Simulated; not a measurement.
# RbO3Cl, a composed functional: a self-consistent calculation at fixed positions

Program: an electronic-structure code (development build), plane waves with its own PAW datasets. The cell is strained, with displaced atoms. It was generated, and needn't be a real material.

## Input

Lengths are in Å, energies in eV and positions fractional. Keys for the starting density, mixing and convergence are left out.

```yaml
crystal:
  lattice:
    - [3.171978, 1.7624, 2.735028]
    - [-3.08409, 1.698866, 2.677775]
    - [-0.011078, -3.59097, 2.790128]
  atoms:
    - { symbol: Rb, position: [0.981467, 0.953354, 0.008625] }
    - { symbol: O, position: [0.55892, 0.110572, 0.534791] }
    - { symbol: O, position: [0.505154, 0.511325, 0.154224] }
    - { symbol: O, position: [0.112738, 0.550674, 0.522802] }
    - { symbol: Cl, position: [0.46757, 0.434135, 0.479083] }
kpoints:
  mp_grid: { grid: [4, 4, 4], shift: [0.0, 0.5, 0.0] }
magnetization:
  spin_polarized: false
scf:
  occupations: { method: fermi_dirac }
  lower_state_search: "off"
hamiltonian:
  pseudopotentials: { kind: paw }
  xc: { exchange: r2scan, correlation: pbesol }
basis:
  ecutwfc: 500
```

## Result

- Free energy: -6075.9079 eV per cell, -1215.1816 eV per atom (its zero depends on the PAW datasets)
- Energy extrapolated to zero smearing: -6075.9079 eV per cell
- Valence electrons: 34
- k-points at the start of the run: 32
- Spin: not polarised

Electrons near each atom are the smooth valence density's integral over a sphere (radii in Å: Rb 1.40, O 0.95, Cl 1.28). The spheres may overlap, only waves up to 11 Å⁻¹ are summed, and the values aren't ionic charges.

| Atom | Electrons |
|---|---|
| Rb 1 | 7.46 |
| O 2 | 5.89 |
| O 3 | 5.90 |
| O 4 | 5.65 |
| Cl 5 | 8.35 |

Long-wave Fourier components of the smooth valence density, as the integral over the cell of the density times exp(-iG·r), in electrons:

| h k l | d, Å | Re | Im |
|---|---|---|---|
| 1 0 0 | 4.534 | -4.75 | -1.61 |
| 0 0 1 | 4.528 | -6.05 | -3.37 |
| 0 1 0 | 4.412 | -4.83 | -1.40 |
| 1 0 1 | 3.304 | 6.27 | 6.31 |
| 0 1 1 | 3.274 | 6.51 | 8.46 |
| 1 1 0 | 3.198 | 6.96 | 11.2 |
| 1 -1 0 | 3.127 | 3.43 | -0.96 |
| 1 0 -1 | 3.113 | 5.49 | -0.92 |
| 0 1 -1 | 3.057 | 4.69 | 0.09 |
| 1 1 1 | 2.733 | 6.20 | -11.8 |
| 1 -1 -1 | 2.582 | 10.4 | 4.81 |
| 1 -1 1 | 2.564 | 10.6 | -5.32 |
| 1 1 -1 | 2.506 | 8.27 | -2.51 |
| 2 0 0 | 2.267 | 10.9 | -4.94 |

This state isn't known to be the ground state.
